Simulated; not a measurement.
# PrAg2, PBE with spin-orbit coupling: a self-consistent calculation at fixed positions

Program: an electronic-structure code (development build), plane waves with its own PAW datasets. The cell matches entry 1509705 of the Crystallography Open Database, at 1.019 times its volume per atom.

## Input

Lengths are in Å, energies in eV and positions fractional. Keys for the starting density, mixing and convergence are left out.

```yaml
crystal:
  lattice:
    - [4.80644701, 0.0, 0.0]
    - [-2.40322351, 4.16250184, 0.0]
    - [0.0, 0.0, 6.90933046]
  atoms:
    - { symbol: Pr, position: [0.0, 0.0, 0.0], spin: 2, spin_axis: [1.0, 0.0, 0.0] }
    - { symbol: Ag, position: [0.3333, 0.6667, 0.5] }
    - { symbol: Ag, position: [0.6666, 0.3333, 0.5] }
kpoints:
  mp_grid: { grid: [4, 4, 3], shift: [0.0, 0.0, 0.5] }
magnetization:
  noncollinear: true
  spin_orbit: true
scf:
  occupations: { method: cold, width: 0.1862 }
hamiltonian:
  pseudopotentials: { kind: paw_fr }
  xc: pbe
basis:
  ecutwfc: 420
```

## Result

- Free energy: -22124.6472 eV per cell, -7374.8824 eV per atom (its zero depends on the PAW datasets)
- Energy extrapolated to zero smearing: -22124.6499 eV per cell
- Valence electrons: 51
- k-points at the start of the run: 17
- Spin: spinor wavefunctions
- Total spin moment of the cell: about (2.7, 0.0, 0.0) μB

Electrons near each atom are the smooth valence density's integral over a sphere (radii in Å: Pr 1.40, Ag 1.40). The spheres may overlap, only waves up to 11 Å⁻¹ are summed, and the values aren't ionic charges. The spin moments are the program's own, under a smooth weight round each atom that overlaps its neighbours', so an atom can show some of a neighbour's spin and they needn't add up to the total.

| Atom | Electrons | Spin moment (x, y, z), μB |
|---|---|---|
| Pr 1 | 10.30 | 2.32, 0.00, 0.00 |
| Ag 2 | 17.92 | 0.00, 0.00, 0.00 |
| Ag 3 | 17.92 | 0.00, 0.00, 0.00 |

Long-wave Fourier components of the smooth valence density, as its integral over the cell times exp(-iG·r), in electrons:

| h k l | d, Å | Re | Im |
|---|---|---|---|
| 0 0 1 | 6.909 | -24.4 | 0.00 |
| 1 0 0 | 4.162 | -7.33 | 0.00 |
| 1 -1 0 | 4.162 | -7.33 | 0.00 |
| 0 1 0 | 4.162 | -7.32 | 0.00 |
| 1 0 1 | 3.566 | 21.0 | 0.00 |
| 1 0 -1 | 3.566 | 21.0 | 0.00 |
| 1 -1 1 | 3.566 | 21.0 | 0.00 |
| 1 -1 -1 | 3.566 | 21.0 | 0.00 |
| 0 1 1 | 3.566 | 21.0 | 0.00 |
| 0 1 -1 | 3.566 | 21.0 | 0.00 |
| 0 0 2 | 3.455 | 34.5 | 0.00 |
| 1 0 2 | 2.658 | -6.49 | 0.00 |
| 1 0 -2 | 2.658 | -6.49 | 0.00 |
| 1 -1 2 | 2.658 | -6.49 | 0.00 |

A later search on this cell and these settings reached a state 1.6 meV per atom lower, so the state above isn't the ground state. An open f shell has many self-consistent states, and a run often ends in a higher one.
